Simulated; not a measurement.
# Tl6S12Cr6, r2SCAN: a self-consistent calculation at fixed positions

Program: an electronic-structure code (development build), plane waves with its own PAW datasets. The cell is a slab in vacuum. It was generated, and needn't be a real material.

## Input

Lengths are in Å, energies in eV and positions fractional. Keys for the starting density, mixing and convergence are left out.

```yaml
crystal:
  lattice:
    - [7.618099, 0.0, 0.0]
    - [-0.852493, 3.365513, 0.0]
    - [0.0, 0.0, 34.27624765]
  atoms:
    - { symbol: Tl, position: [0.52947, 0.851339, 0.28837075] }
    - { symbol: Tl, position: [0.590582, 0.354527, 0.37555265] }
    - { symbol: Tl, position: [0.645371, 0.870782, 0.46568232] }
    - { symbol: Tl, position: [0.709577, 0.386449, 0.55741044] }
    - { symbol: Tl, position: [0.777598, 0.887126, 0.64540001] }
    - { symbol: Tl, position: [0.831506, 0.393412, 0.73486426] }
    - { symbol: S, position: [0.189848, 0.181852, 0.26946096] }
    - { symbol: S, position: [0.245882, 0.689004, 0.35864635] }
    - { symbol: S, position: [0.312327, 0.207073, 0.44668735] }
    - { symbol: S, position: [0.360752, 0.731906, 0.53781515] }
    - { symbol: S, position: [0.421774, 0.221607, 0.62787651] }
    - { symbol: S, position: [0.488852, 0.76025, 0.71516047] }
    - { symbol: Cr, position: [0.048632, 0.608762, 0.30230195] }
    - { symbol: Cr, position: [0.102557, 0.13087, 0.39081308] }
    - { symbol: Cr, position: [0.157043, 0.616897, 0.48025804] }
    - { symbol: Cr, position: [0.230637, 0.129409, 0.57027119] }
    - { symbol: Cr, position: [0.279274, 0.622222, 0.6622404] }
    - { symbol: Cr, position: [0.354903, 0.155216, 0.75201486] }
    - { symbol: S, position: [0.847402, 0.514836, 0.24798514] }
    - { symbol: S, position: [0.892059, 0.04372, 0.33734251] }
    - { symbol: S, position: [0.950845, 0.538041, 0.42829752] }
    - { symbol: S, position: [0.013606, 0.063005, 0.51684] }
    - { symbol: S, position: [0.071628, 0.53119, 0.61088342] }
    - { symbol: S, position: [0.144288, 0.090298, 0.69668868] }
kpoints:
  mp_grid: { grid: [3, 5, 1], shift: [0.0, 0.5, 0.0] }
magnetization:
  spin_polarized: false
scf:
  occupations: { method: fermi_dirac }
  lower_state_search: "off"
hamiltonian:
  pseudopotentials: { kind: paw }
  xc: r2scan
efield:
  axis: 3
  dipole_correction: true
  amplitude: 0.082
basis:
  ecutwfc: 500
```

## Result

- Free energy: -99920.2950 eV per cell, -4163.3456 eV per atom (its zero depends on the PAW datasets)
- Energy extrapolated to zero smearing: -99919.7228 eV per cell
- Valence electrons: 234
- k-points at the start of the run: 8
- Spin: not polarised

Electrons near each atom are the smooth valence density's integral over a sphere (radii in Å: Tl 1.40, S 1.32, Cr 1.40). The spheres may overlap, only waves up to 11 Å⁻¹ are summed, and the values aren't ionic charges.

| Atom | Electrons |
|---|---|
| Tl 1 | 11.17 |
| Tl 2 | 11.20 |
| Tl 3 | 11.20 |
| Tl 4 | 11.19 |
| Tl 5 | 11.21 |
| Tl 6 | 11.18 |
| S 7 | 5.29 |
| S 8 | 5.48 |
| S 9 | 5.42 |
| S 10 | 5.49 |
| S 11 | 5.44 |
| S 12 | 5.42 |
| Cr 13 | 13.54 |
| Cr 14 | 13.52 |
| Cr 15 | 13.50 |
| Cr 16 | 13.52 |
| Cr 17 | 13.73 |
| Cr 18 | 13.09 |
| S 19 | 5.04 |
| S 20 | 5.41 |
| S 21 | 5.41 |
| S 22 | 5.41 |
| S 23 | 5.39 |
| S 24 | 5.46 |

Long-wave Fourier components of the smooth valence density, as its integral over the cell times exp(-iG·r), in electrons:

| h k l | d, Å | Re | Im |
|---|---|---|---|
| 0 0 1 | 34.276 | -137 | 6.68 |
| 0 0 2 | 17.138 | -17.2 | 2.21 |
| 0 0 3 | 11.425 | 44.5 | -7.48 |
| 0 0 4 | 8.569 | 14.7 | -3.25 |
| 1 0 0 | 7.385 | 10.1 | -28.0 |
| 1 0 1 | 7.219 | -1.33 | 3.12 |
| 1 0 -1 | 7.219 | -17.2 | 34.4 |
| 0 0 5 | 6.855 | -23.4 | 6.75 |
| 1 0 2 | 6.782 | 1.26 | 6.01 |
| 1 0 -2 | 6.782 | 7.89 | -11.2 |
| 1 0 3 | 6.202 | 0.64 | 0.16 |
| 1 0 -3 | 6.202 | 4.99 | -7.54 |
| 0 0 6 | 5.713 | -13.9 | 6.62 |
| 1 0 4 | 5.594 | -4.37 | -1.06 |

This state isn't known to be the ground state.
